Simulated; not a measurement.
# SnB2O6Mg, PBE: a self-consistent calculation at fixed positions

Program: an electronic-structure code (development build), plane waves with its own PAW datasets. The cell matches entry 1510753 of the Crystallography Open Database, at 0.986 times its volume per atom.

## Input

Lengths are in Å, energies in eV and positions fractional. Keys for the starting density, mixing and convergence are left out.

```yaml
crystal:
  lattice:
    - [2.342238, 4.056873, 0.0]
    - [-2.342238, 4.056873, 0.0]
    - [-2.342238, 1.352288, 4.952855]
  atoms:
    - { symbol: Sn, position: [0.5, 0.0, 0.5] }
    - { symbol: B, position: [0.27, 0.46, 0.81] }
    - { symbol: B, position: [0.73, 0.54, 0.19] }
    - { symbol: O, position: [0.524, 0.243, 0.735] }
    - { symbol: O, position: [0.233, 0.789, 0.735] }
    - { symbol: O, position: [0.978, 0.498, 0.735] }
    - { symbol: O, position: [0.476, 0.757, 0.265] }
    - { symbol: O, position: [0.767, 0.211, 0.265] }
    - { symbol: O, position: [0.022, 0.502, 0.265] }
    - { symbol: Mg, position: [0.0, 0.0, 0.0] }
kpoints:
  mp_grid: { grid: [5, 5, 4], shift: [0.0, 0.0, 0.0] }
magnetization:
  spin_polarized: false
scf:
  occupations: { method: fermi_dirac, width: 0.0128 }
  lower_state_search: "off"
hamiltonian:
  pseudopotentials: { kind: paw }
  xc: pbe
basis:
  ecutwfc: 420
```

## Result

- Free energy: -11669.1086 eV per cell, -1166.9109 eV per atom (its zero depends on the PAW datasets)
- Energy extrapolated to zero smearing: -11669.1086 eV per cell
- Valence electrons: 66
- k-points at the start of the run: 51
- Spin: not polarised

Electrons near each atom are the smooth valence density's integral over a sphere (radii in Å: Sn 1.40, B 1.15, O 0.95, Mg 1.40). The spheres may overlap, only waves up to 11 Å⁻¹ are summed, and the values aren't ionic charges.

| Atom | Electrons |
|---|---|
| Sn 1 | 12.43 |
| B 2 | 5.93 |
| B 3 | 5.93 |
| O 4 | 5.95 |
| O 5 | 5.95 |
| O 6 | 5.95 |
| O 7 | 5.95 |
| O 8 | 5.95 |
| O 9 | 5.95 |
| Mg 10 | 9.43 |

Long-wave Fourier components of the smooth valence density, as its integral over the cell times exp(-iG·r), in electrons:

| h k l | d, Å | Re | Im |
|---|---|---|---|
| 0 0 1 | 4.953 | -4.08 | 0.00 |
| 0 1 1 | 3.914 | -1.00 | 0.00 |
| 1 0 0 | 3.914 | -1.00 | 0.00 |
| 1 1 0 | 3.914 | -1.00 | 0.00 |
| 0 1 0 | 3.561 | 6.74 | 0.00 |
| 1 0 -1 | 3.561 | 6.74 | 0.00 |
| 1 1 1 | 3.561 | 6.74 | 0.00 |
| 1 0 1 | 2.740 | 21.9 | 0.00 |
| 1 1 -1 | 2.740 | 21.9 | 0.00 |
| 0 1 2 | 2.740 | 21.9 | 0.00 |
| 0 0 2 | 2.476 | -11.3 | 0.00 |
| 0 1 -1 | 2.397 | -0.81 | 0.00 |
| 1 1 2 | 2.397 | -0.81 | 0.00 |
| 1 0 -2 | 2.397 | -0.81 | 0.00 |

This state isn't known to be the ground state.
